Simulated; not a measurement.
# FeCo, PBE: a self-consistent calculation at fixed positions

Program: an electronic-structure code (development build), plane waves with its own PAW datasets. The cell is a known structure type with other elements put in, at an estimated volume. It was generated, and needn't be a real material.

## Input

Lengths are in Å, energies in eV and positions fractional. Keys for the starting density, mixing and convergence are left out.

```yaml
crystal:
  lattice:
    - [2.77178517, 0.0, 0.0]
    - [0.0, 2.77178517, 0.0]
    - [0.0, 0.0, 2.77178517]
  atoms:
    - { symbol: Fe, position: [0.0, 0.0, 0.0], spin: 3.22, spin_axis: [-0.63841, 0.7482, 0.1806] }
    - { symbol: Co, position: [0.5, 0.5, 0.5], spin: 2.41, spin_axis: [-0.43685, 0.7835, 0.44192] }
kpoints:
  mp_grid: { grid: [6, 6, 6], shift: [0.0, 0.0, 0.0] }
magnetization:
  noncollinear: true
  spin_orbit: false
scf:
  occupations: { method: fermi_dirac }
hamiltonian:
  pseudopotentials: { kind: paw }
  xc: pbe
basis:
  ecutwfc: 420
```

## Result

The moments were held by a constraint that the input above leaves out: spin_locking {"lock_directions": true}.

- Free energy: -9606.6296 eV per cell, -4803.3148 eV per atom (its zero depends on the PAW datasets)
- Energy extrapolated to zero smearing: -9606.6024 eV per cell
- Valence electrons: 33
- k-points at the start of the run: 20
- Spin: spinor wavefunctions
- Total spin moment of the cell: about (-2.5, 3.4, 1.3) μB

Electrons near each atom are the smooth valence density's integral over a sphere (radii in Å: Fe 1.40, Co 1.39). The spheres may overlap, only waves up to 11 Å⁻¹ are summed, and the values aren't ionic charges. The spin moments are the program's own, under a smooth weight round each atom that overlaps its neighbours', so an atom can show some of a neighbour's spin and they needn't add up to the total.

| Atom | Electrons | Spin moment (x, y, z), μB |
|---|---|---|
| Fe 1 | 16.09 | -1.69, 2.00, 0.49 |
| Co 2 | 17.13 | -0.83, 1.44, 0.78 |

Long-wave Fourier components of the smooth valence density, as its integral over the cell times exp(-iG·r), in electrons:

| h k l | d, Å | Re | Im |
|---|---|---|---|
| 0 0 1 | 2.772 | -1.17 | 0.00 |
| 0 1 0 | 2.772 | -1.17 | 0.00 |
| 1 0 0 | 2.772 | -1.17 | 0.00 |
| 0 1 1 | 1.960 | 17.5 | 0.00 |
| 0 1 -1 | 1.960 | 17.5 | 0.00 |
| 1 0 1 | 1.960 | 17.5 | 0.00 |
| 1 0 -1 | 1.960 | 17.5 | 0.00 |
| 1 1 0 | 1.960 | 17.5 | 0.00 |
| 1 -1 0 | 1.960 | 17.5 | 0.00 |
| 1 1 1 | 1.600 | -1.14 | 0.00 |
| 1 1 -1 | 1.600 | -1.14 | 0.00 |
| 1 -1 1 | 1.600 | -1.14 | 0.00 |
| 1 -1 -1 | 1.600 | -1.14 | 0.00 |
| 0 0 2 | 1.386 | 11.6 | 0.00 |
